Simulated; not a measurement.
# Cu2CaS2, BLYP: a self-consistent calculation at fixed positions

Program: an electronic-structure code (development build), plane waves with its own PAW datasets. The cell is strained, with displaced atoms. It was generated, and needn't be a real material.

## Input

Lengths are in Å, energies in eV and positions fractional. Keys for the starting density, mixing and convergence are left out.

```yaml
crystal:
  lattice:
    - [1.996357, 3.462349, 0.039161]
    - [-2.012092, 3.471433, 0.029749]
    - [0.015582, 0.065868, 6.541691]
  atoms:
    - { symbol: Cu, position: [0.325996, 0.359278, 0.369383] }
    - { symbol: Cu, position: [0.693223, 0.663786, 0.617003] }
    - { symbol: Ca, position: [0.00631, 0.998087, 0.003913] }
    - { symbol: S, position: [0.282545, 0.387924, 0.71899] }
    - { symbol: S, position: [0.760656, 0.593076, 0.236206] }
kpoints:
  mp_grid: { grid: [5, 5, 3], shift: [0.0, 0.5, 0.0] }
magnetization:
  spin_polarized: false
scf:
  occupations: { method: fermi_dirac }
  lower_state_search: "off"
hamiltonian:
  pseudopotentials: { kind: paw }
  xc: blyp
basis:
  ecutwfc: 420
```

## Result

- Free energy: -16908.6252 eV per cell, -3381.7250 eV per atom (its zero depends on the PAW datasets)
- Energy extrapolated to zero smearing: -16908.6251 eV per cell
- Valence electrons: 60
- k-points at the start of the run: 38
- Spin: not polarised

Electrons near each atom are the smooth valence density's integral over a sphere (radii in Å: Cu 1.40, Ca 1.40, S 1.32). The spheres may overlap, only waves up to 11 Å⁻¹ are summed, and the values aren't ionic charges.

| Atom | Electrons |
|---|---|
| Cu 1 | 18.68 |
| Cu 2 | 18.60 |
| Ca 3 | 8.50 |
| S 4 | 5.55 |
| S 5 | 5.56 |

Long-wave Fourier components of the smooth valence density, as its integral over the cell times exp(-iG·r), in electrons:

| h k l | d, Å | Re | Im |
|---|---|---|---|
| 0 0 1 | 6.541 | -17.4 | -1.36 |
| 0 1 0 | 3.477 | -16.8 | 1.06 |
| 1 1 0 | 3.466 | -13.1 | 2.18 |
| 1 0 0 | 3.463 | -6.61 | 0.60 |
| 0 0 2 | 3.270 | 0.56 | -1.98 |
| 1 1 1 | 3.088 | 29.7 | -3.18 |
| 1 0 1 | 3.079 | 0.90 | -0.15 |
| 0 1 1 | 3.078 | 4.36 | 0.79 |
| 0 1 -1 | 3.063 | 31.4 | -2.87 |
| 1 0 -1 | 3.043 | 27.6 | -1.37 |
| 1 1 -1 | 3.038 | 3.44 | 0.17 |
| 1 1 2 | 2.403 | -15.9 | 1.14 |
| 1 0 2 | 2.395 | 28.1 | 0.14 |
| 0 1 2 | 2.389 | 27.7 | 0.90 |

This state isn't known to be the ground state.
